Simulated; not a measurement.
# Ni2Fe4O8, a composed functional: a self-consistent calculation at fixed positions

Program: an electronic-structure code (development build), plane waves with its own PAW datasets. The cell is a known structure type with other elements put in, at an estimated volume. It was generated, and needn't be a real material.

## Input

Lengths are in Å, energies in eV and positions fractional. Keys for the starting density, mixing and convergence are left out.

```yaml
crystal:
  lattice:
    - [0.0, 3.86190334, 3.86190334]
    - [3.86190334, 0.0, 3.86190334]
    - [3.86190334, 3.86190334, 0.0]
  atoms:
    - { symbol: Ni, position: [0.125, 0.125, 0.125] }
    - { symbol: Ni, position: [0.875, 0.875, 0.875] }
    - { symbol: Fe, position: [0.5, 0.5, 0.5] }
    - { symbol: Fe, position: [0.0, 0.5, 0.5] }
    - { symbol: Fe, position: [0.5, 0.5, 0.0] }
    - { symbol: Fe, position: [0.5, 0.0, 0.5] }
    - { symbol: O, position: [0.2642, 0.2642, 0.2642] }
    - { symbol: O, position: [0.2926, 0.7358, 0.7358] }
    - { symbol: O, position: [0.2642, 0.2642, 0.7074] }
    - { symbol: O, position: [0.7358, 0.2926, 0.7358] }
    - { symbol: O, position: [0.7074, 0.2642, 0.2642] }
    - { symbol: O, position: [0.7358, 0.7358, 0.7358] }
    - { symbol: O, position: [0.2642, 0.7074, 0.2642] }
    - { symbol: O, position: [0.7358, 0.7358, 0.2926] }
kpoints:
  mp_grid: { grid: [4, 4, 4], shift: [0.0, 0.0, 0.0] }
magnetization:
  spin_polarized: false
scf:
  occupations: { method: fermi_dirac, width: 0.0197 }
  lower_state_search: "off"
hamiltonian:
  pseudopotentials: { kind: paw }
  xc: { exchange: pbe, correlation: lda }
basis:
  ecutwfc: 420
```

## Result

- Free energy: -34366.7666 eV per cell, -2454.7690 eV per atom (its zero depends on the PAW datasets)
- Energy extrapolated to zero smearing: -34366.7522 eV per cell
- Valence electrons: 148
- k-points at the start of the run: 8
- Spin: not polarised

Electrons near each atom are the smooth valence density's integral over a sphere (radii in Å: Ni 1.38, Fe 1.40, O 0.95). The spheres may overlap, only waves up to 11 Å⁻¹ are summed, and the values aren't ionic charges.

| Atom | Electrons |
|---|---|
| Ni 1 | 18.51 |
| Ni 2 | 18.51 |
| Fe 3 | 18.15 |
| Fe 4 | 18.15 |
| Fe 5 | 18.15 |
| Fe 6 | 18.15 |
| O 7 | 5.92 |
| O 8 | 5.92 |
| O 9 | 5.92 |
| O 10 | 5.92 |
| O 11 | 5.92 |
| O 12 | 5.92 |
| O 13 | 5.92 |
| O 14 | 5.92 |

Long-wave Fourier components of the smooth valence density, as its integral over the cell times exp(-iG·r), in electrons:

| h k l | d, Å | Re | Im |
|---|---|---|---|
| 0 0 1 | 4.459 | -10.5 | 0.00 |
| 0 1 0 | 4.459 | -10.5 | 0.00 |
| 1 0 0 | 4.459 | -10.5 | 0.00 |
| 1 1 1 | 4.459 | 10.5 | 0.00 |
| 0 1 -1 | 2.731 | 26.9 | 0.00 |
| 1 0 -1 | 2.731 | 26.9 | 0.00 |
| 1 1 2 | 2.731 | -26.9 | 0.00 |
| 1 2 1 | 2.731 | -26.9 | 0.00 |
| 1 -1 0 | 2.731 | 26.9 | 0.00 |
| 2 1 1 | 2.731 | -26.9 | 0.00 |
| 0 1 2 | 2.329 | -34.7 | 0.00 |
| 0 2 1 | 2.329 | -34.7 | 0.00 |
| 1 0 2 | 2.329 | -34.7 | 0.00 |
| 1 1 -1 | 2.329 | 34.7 | 0.00 |

This state isn't known to be the ground state.
